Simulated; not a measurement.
# Sb2Br2S2, r2SCAN: a self-consistent calculation at fixed positions

Program: an electronic-structure code (development build), plane waves with its own PAW datasets. The cell is a known structure type with other elements put in, at an estimated volume. It was generated, and needn't be a real material. It carries a charge of +2 e.

## Input

Lengths are in Å, energies in eV and positions fractional. Keys for the starting density, mixing and convergence are left out.

```yaml
crystal:
  lattice:
    - [6.338054, 0.0, 0.0]
    - [0.0, 4.34406, 0.0]
    - [-0.20591, 0.0, 8.86885]
  atoms:
    - { symbol: Sb, position: [0.049, 0.25, 0.202] }
    - { symbol: Sb, position: [0.951, 0.75, 0.798] }
    - { symbol: Br, position: [0.737, 0.25, 0.027] }
    - { symbol: Br, position: [0.263, 0.75, 0.973] }
    - { symbol: S, position: [0.351, 0.25, 0.364] }
    - { symbol: S, position: [0.649, 0.75, 0.636] }
kpoints:
  mp_grid: { grid: [3, 4, 2], shift: [0.0, 0.0, 0.0] }
magnetization:
  spin_polarized: false
scf:
  occupations: { method: fermi_dirac }
  lower_state_search: "off"
hamiltonian:
  pseudopotentials: { kind: paw }
  xc: r2scan
total_charge: 2
basis:
  ecutwfc: 500
```

## Result

- Free energy: -20395.8790 eV per cell, -3399.3132 eV per atom (its zero depends on the PAW datasets)
- Energy extrapolated to zero smearing: -20395.7654 eV per cell
- Valence electrons: 54
- k-points at the start of the run: 12
- Spin: not polarised

Electrons near each atom are the smooth valence density's integral over a sphere (radii in Å: Sb 1.40, Br 1.40, S 1.32). The spheres may overlap, only waves up to 11 Å⁻¹ are summed, and the values aren't ionic charges.

| Atom | Electrons |
|---|---|
| Sb 1 | 12.77 |
| Sb 2 | 12.77 |
| Br 3 | 5.95 |
| Br 4 | 5.95 |
| S 5 | 4.88 |
| S 6 | 4.88 |

Long-wave Fourier components of the smooth valence density, as the integral over the cell of the density times exp(-iG·r), in electrons:

| h k l | d, Å | Re | Im |
|---|---|---|---|
| 0 0 1 | 8.869 | 13.3 | 0.00 |
| 1 0 0 | 6.336 | 17.4 | 0.00 |
| 1 0 -1 | 5.213 | 20.1 | 0.00 |
| 1 0 1 | 5.100 | -1.45 | 0.00 |
| 0 0 2 | 4.434 | -10.8 | 0.00 |
| 0 1 1 | 3.901 | -26.7 | 0.00 |
| 0 1 -1 | 3.901 | 26.7 | 0.00 |
| 1 0 -2 | 3.673 | -20.0 | 0.00 |
| 1 0 2 | 3.594 | -10.7 | 0.00 |
| 1 1 0 | 3.583 | -3.99 | 0.00 |
| 1 -1 0 | 3.583 | 3.99 | 0.00 |
| 1 1 -1 | 3.337 | 22.6 | 0.00 |
| 1 -1 -1 | 3.337 | -22.6 | 0.00 |
| 1 1 1 | 3.307 | -6.61 | 0.00 |

This state isn't known to be the ground state.
